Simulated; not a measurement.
# V6Ge2, r2SCAN: a self-consistent calculation at fixed positions

Program: an electronic-structure code (development build), plane waves with its own PAW datasets. The cell matches entry 1539237 of the Crystallography Open Database, at 1.022 times its volume per atom.

## Input

Lengths are in Å, energies in eV and positions fractional. Keys for the starting density, mixing and convergence are left out.

```yaml
crystal:
  lattice:
    - [4.81928013, 0.0, 0.0]
    - [0.0, 4.81928013, 0.0]
    - [0.0, 0.0, 4.81928013]
  atoms:
    - { symbol: V, position: [0.25, 0.0, 0.5] }
    - { symbol: V, position: [0.5, 0.75, 0.0] }
    - { symbol: V, position: [0.75, 0.0, 0.5] }
    - { symbol: V, position: [0.5, 0.25, 0.0] }
    - { symbol: V, position: [0.0, 0.5, 0.75] }
    - { symbol: V, position: [0.0, 0.5, 0.25] }
    - { symbol: Ge, position: [0.0, 0.0, 0.0] }
    - { symbol: Ge, position: [0.5, 0.5, 0.5] }
kpoints:
  mp_grid: { grid: [4, 4, 4], shift: [0.5, 0.5, 0.5] }
magnetization:
  spin_polarized: false
scf:
  occupations: { method: fermi_dirac }
  lower_state_search: "off"
hamiltonian:
  pseudopotentials: { kind: paw }
  xc: r2scan
basis:
  ecutwfc: 500
```

## Result

- Free energy: -26111.2797 eV per cell, -3263.9100 eV per atom (its zero depends on the PAW datasets)
- Energy extrapolated to zero smearing: -26111.1063 eV per cell
- Valence electrons: 106
- k-points at the start of the run: 4
- Spin: not polarised

Electrons near each atom are the smooth valence density's integral over a sphere (radii in Å: V 1.40, Ge 1.40). The spheres may overlap, only waves up to 11 Å⁻¹ are summed, and the values aren't ionic charges.

| Atom | Electrons |
|---|---|
| V 1 | 12.45 |
| V 2 | 12.45 |
| V 3 | 12.45 |
| V 4 | 12.45 |
| V 5 | 12.45 |
| V 6 | 12.45 |
| Ge 7 | 13.36 |
| Ge 8 | 13.36 |

Long-wave Fourier components of the smooth valence density, as its integral over the cell times exp(-iG·r), in electrons:

| h k l | d, Å | Re | Im |
|---|---|---|---|
| 0 1 1 | 3.408 | 2.50 | 0.00 |
| 0 1 -1 | 3.408 | 2.50 | 0.00 |
| 1 0 1 | 3.408 | 2.50 | 0.00 |
| 1 0 -1 | 3.408 | 2.50 | 0.00 |
| 1 1 0 | 3.408 | 2.50 | 0.00 |
| 1 -1 0 | 3.408 | 2.50 | 0.00 |
| 0 0 2 | 2.410 | 30.8 | 0.00 |
| 0 2 0 | 2.410 | 30.8 | 0.00 |
| 2 0 0 | 2.410 | 30.8 | 0.00 |
| 0 1 2 | 2.155 | 24.5 | 0.00 |
| 0 1 -2 | 2.155 | 24.5 | 0.00 |
| 0 2 1 | 2.155 | -24.5 | 0.00 |
| 0 2 -1 | 2.155 | -24.5 | 0.00 |
| 1 0 2 | 2.155 | -24.5 | 0.00 |

This state isn't known to be the ground state.
